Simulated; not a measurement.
# Pr2Cr2O8, r2SCAN: a self-consistent calculation at fixed positions

Program: an electronic-structure code (development build), plane waves with its own PAW datasets. The cell is a known structure type with other elements put in, at an estimated volume. It was generated, and needn't be a real material.

## Input

Lengths are in Å, energies in eV and positions fractional. Keys for the starting density, mixing and convergence are left out.

```yaml
crystal:
  lattice:
    - [-3.697427, 3.697427, 3.256334]
    - [3.697427, -3.697427, 3.256334]
    - [3.697427, 3.697427, -3.256334]
  atoms:
    - { symbol: Pr, position: [0.0, 0.0, 0.0] }
    - { symbol: Pr, position: [0.75, 0.25, 0.5] }
    - { symbol: Cr, position: [0.5, 0.5, 0.0] }
    - { symbol: Cr, position: [0.25, 0.75, 0.5] }
    - { symbol: O, position: [0.514, 0.332, 0.182] }
    - { symbol: O, position: [0.082, 0.4, 0.318] }
    - { symbol: O, position: [0.15, 0.332, 0.818] }
    - { symbol: O, position: [0.082, 0.764, 0.682] }
    - { symbol: O, position: [0.236, 0.918, 0.318] }
    - { symbol: O, position: [0.668, 0.486, 0.818] }
    - { symbol: O, position: [0.6, 0.918, 0.682] }
    - { symbol: O, position: [0.668, 0.85, 0.182] }
kpoints:
  mp_grid: { grid: [4, 4, 4], shift: [0.0, 0.0, 0.0] }
magnetization:
  spin_polarized: false
scf:
  occupations: { method: methfessel_paxton, width: 0.2564 }
hamiltonian:
  pseudopotentials: { kind: paw }
  xc: r2scan
total_charge: 2
basis:
  ecutwfc: 500
```

## Result

- Free energy: -25236.8381 eV per cell, -2103.0698 eV per atom (its zero depends on the PAW datasets)
- Energy extrapolated to zero smearing: -25236.7964 eV per cell
- Valence electrons: 100
- k-points at the start of the run: 36 (the crystal's symmetry wasn't imposed)
- Spin: not polarised

Electrons near each atom are the smooth valence density's integral over a sphere (radii in Å: Pr 1.40, Cr 1.40, O 0.95). The spheres may overlap, only waves up to 11 Å⁻¹ are summed, and the values aren't ionic charges.

| Atom | Electrons |
|---|---|
| Pr 1 | 10.10 |
| Pr 2 | 10.10 |
| Cr 3 | 15.40 |
| Cr 4 | 15.40 |
| O 5 | 5.63 |
| O 6 | 5.63 |
| O 7 | 5.63 |
| O 8 | 5.63 |
| O 9 | 5.63 |
| O 10 | 5.63 |
| O 11 | 5.63 |
| O 12 | 5.63 |

Long-wave Fourier components of the smooth valence density, as its integral over the cell times exp(-iG·r), in electrons:

| h k l | d, Å | Re | Im |
|---|---|---|---|
| 0 1 0 | 4.887 | -4.67 | 4.67 |
| 0 1 -1 | 4.887 | -4.67 | -4.67 |
| 1 0 0 | 4.887 | -4.67 | -4.67 |
| 1 0 -1 | 4.887 | -4.67 | 4.67 |
| 1 -1 1 | 3.697 | 41.2 | 0.00 |
| 1 -1 -1 | 3.697 | 41.2 | 0.00 |
| 0 1 1 | 2.949 | -10.8 | -10.8 |
| 0 1 -2 | 2.949 | -10.8 | 10.8 |
| 1 0 1 | 2.949 | -10.8 | 10.8 |
| 1 0 -2 | 2.949 | -10.8 | -10.8 |
| 1 -2 0 | 2.949 | -10.8 | 10.8 |
| 1 -2 1 | 2.949 | -10.8 | -10.8 |
| 2 -1 0 | 2.949 | -10.8 | 10.8 |
| 2 -1 -1 | 2.949 | -10.8 | -10.8 |

This state isn't known to be the ground state.
